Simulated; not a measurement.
# Ge2Mn2Yb, RPBE: a self-consistent calculation at fixed positions

Program: an electronic-structure code (development build), plane waves with its own PAW datasets. The cell is a slab in vacuum. It was generated, and needn't be a real material.

## Input

Lengths are in Å, energies in eV and positions fractional. Keys for the starting density, mixing and convergence are left out.

```yaml
crystal:
  lattice:
    - [4.078313, 0.0, 0.0]
    - [-0.123734, -4.079826, 0.0]
    - [0.0, 0.0, 21.33231256]
  atoms:
    - { symbol: Ge, position: [0.718445, 0.789033, 0.60154343] }
    - { symbol: Ge, position: [0.827699, 0.771326, 0.4831898] }
    - { symbol: Mn, position: [0.786874, 0.300696, 0.41441732] }
    - { symbol: Mn, position: [0.349573, 0.772695, 0.39845657] }
    - { symbol: Yb, position: [0.406322, 0.202663, 0.53867372] }
kpoints:
  mp_grid: { grid: [5, 5, 1], shift: [0.5, 0.5, 0.0] }
magnetization:
  spin_polarized: false
scf:
  occupations: { method: cold, width: 0.0178 }
  lower_state_search: "off"
hamiltonian:
  pseudopotentials: { kind: paw }
  xc: rpbe
efield:
  axis: 3
  dipole_correction: true
basis:
  ecutwfc: 420
```

## Result

- Free energy: -30210.1474 eV per cell, -6042.0295 eV per atom (its zero depends on the PAW datasets)
- Energy extrapolated to zero smearing: -30210.1472 eV per cell
- Valence electrons: 82
- k-points at the start of the run: 13
- Spin: not polarised

Electrons near each atom are the smooth valence density's integral over a sphere (radii in Å: Ge 1.40, Mn 1.40, Yb 1.40). The spheres may overlap, only waves up to 11 Å⁻¹ are summed, and the values aren't ionic charges.

| Atom | Electrons |
|---|---|
| Ge 1 | 12.80 |
| Ge 2 | 13.10 |
| Mn 3 | 14.18 |
| Mn 4 | 13.99 |
| Yb 5 | 22.12 |

Long-wave Fourier components of the smooth valence density, as its integral over the cell times exp(-iG·r), in electrons:

| h k l | d, Å | Re | Im |
|---|---|---|---|
| 0 0 1 | 21.332 | -72.7 | -3.95 |
| 0 0 2 | 10.666 | 48.6 | 5.75 |
| 0 0 3 | 7.111 | -19.2 | -4.19 |
| 0 0 4 | 5.333 | -5.31 | -0.49 |
| 0 0 5 | 4.266 | 18.1 | 6.88 |
| 0 1 0 | 4.080 | 7.71 | 4.18 |
| 1 0 0 | 4.076 | -17.2 | 12.4 |
| 0 1 1 | 4.007 | -6.87 | 1.93 |
| 0 1 -1 | 4.007 | -7.47 | -5.54 |
| 1 0 1 | 4.004 | 12.5 | -13.5 |
| 1 0 -1 | 4.004 | 17.9 | -7.83 |
| 0 1 2 | 3.811 | 4.07 | -10.4 |
| 0 1 -2 | 3.811 | 7.47 | 2.55 |
| 1 0 2 | 3.808 | -7.65 | 12.2 |

This state isn't known to be the ground state.
